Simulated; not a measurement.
# Ge2, PBE: a self-consistent calculation at fixed positions

Program: an electronic-structure code (development build), plane waves with its own PAW datasets. The cell is a known structure type with other elements put in, then strained and with its atoms displaced. It was generated, and needn't be a real material.

## Input

Lengths are in Å, energies in eV and positions fractional. Keys for the starting density, mixing and convergence are left out.

```yaml
crystal:
  lattice:
    - [0.084988, 3.567057, 0.004606]
    - [3.524257, 0.084988, -0.01988]
    - [1.820226, 1.822407, -2.766633]
  atoms:
    - { symbol: Ge, position: [0.440093, 0.437355, 0.117498] }
    - { symbol: Ge, position: [8.8e-05, 0.057818, 0.959491] }
kpoints:
  mp_grid: { grid: [6, 6, 6], shift: [0.0, 0.5, 0.5] }
magnetization:
  spin_polarized: false
scf:
  occupations: { method: fermi_dirac }
  lower_state_search: "off"
hamiltonian:
  pseudopotentials: { kind: paw }
  xc: pbe
basis:
  ecutwfc: 420
```

## Result

- Free energy: -8589.0020 eV per cell, -4294.5010 eV per atom (its zero depends on the PAW datasets)
- Energy extrapolated to zero smearing: -8588.9884 eV per cell
- Valence electrons: 28
- k-points at the start of the run: 108
- Spin: not polarised

Electrons near each atom are the smooth valence density's integral over a sphere (radii in Å: Ge 1.40). The spheres may overlap, only waves up to 11 Å⁻¹ are summed, and the values aren't ionic charges.

| Atom | Electrons |
|---|---|
| Ge 1 | 13.26 |
| Ge 2 | 13.26 |

Long-wave Fourier components of the smooth valence density, as its integral over the cell times exp(-iG·r), in electrons:

| h k l | d, Å | Re | Im |
|---|---|---|---|
| 1 0 0 | 2.998 | 0.68 | -3.57 |
| 1 0 1 | 2.990 | 0.32 | 5.86 |
| 0 1 1 | 2.984 | 0.51 | 2.21 |
| 0 1 0 | 2.953 | 0.11 | -7.12 |
| 0 0 1 | 2.759 | 15.7 | -3.87 |
| 1 1 1 | 2.567 | 17.5 | -0.68 |
| 1 -1 0 | 2.447 | 16.4 | 2.86 |
| 1 1 2 | 1.885 | 12.1 | -3.49 |
| 1 1 0 | 1.874 | 11.4 | 2.35 |
| 1 -1 -1 | 1.840 | 11.8 | 5.18 |
| 1 -1 1 | 1.822 | 10.4 | -0.72 |
| 2 0 1 | 1.782 | 13.0 | 1.75 |
| 0 2 1 | 1.760 | 12.3 | -2.65 |
| 0 1 2 | 1.638 | 3.14 | 6.21 |

This state isn't known to be the ground state.
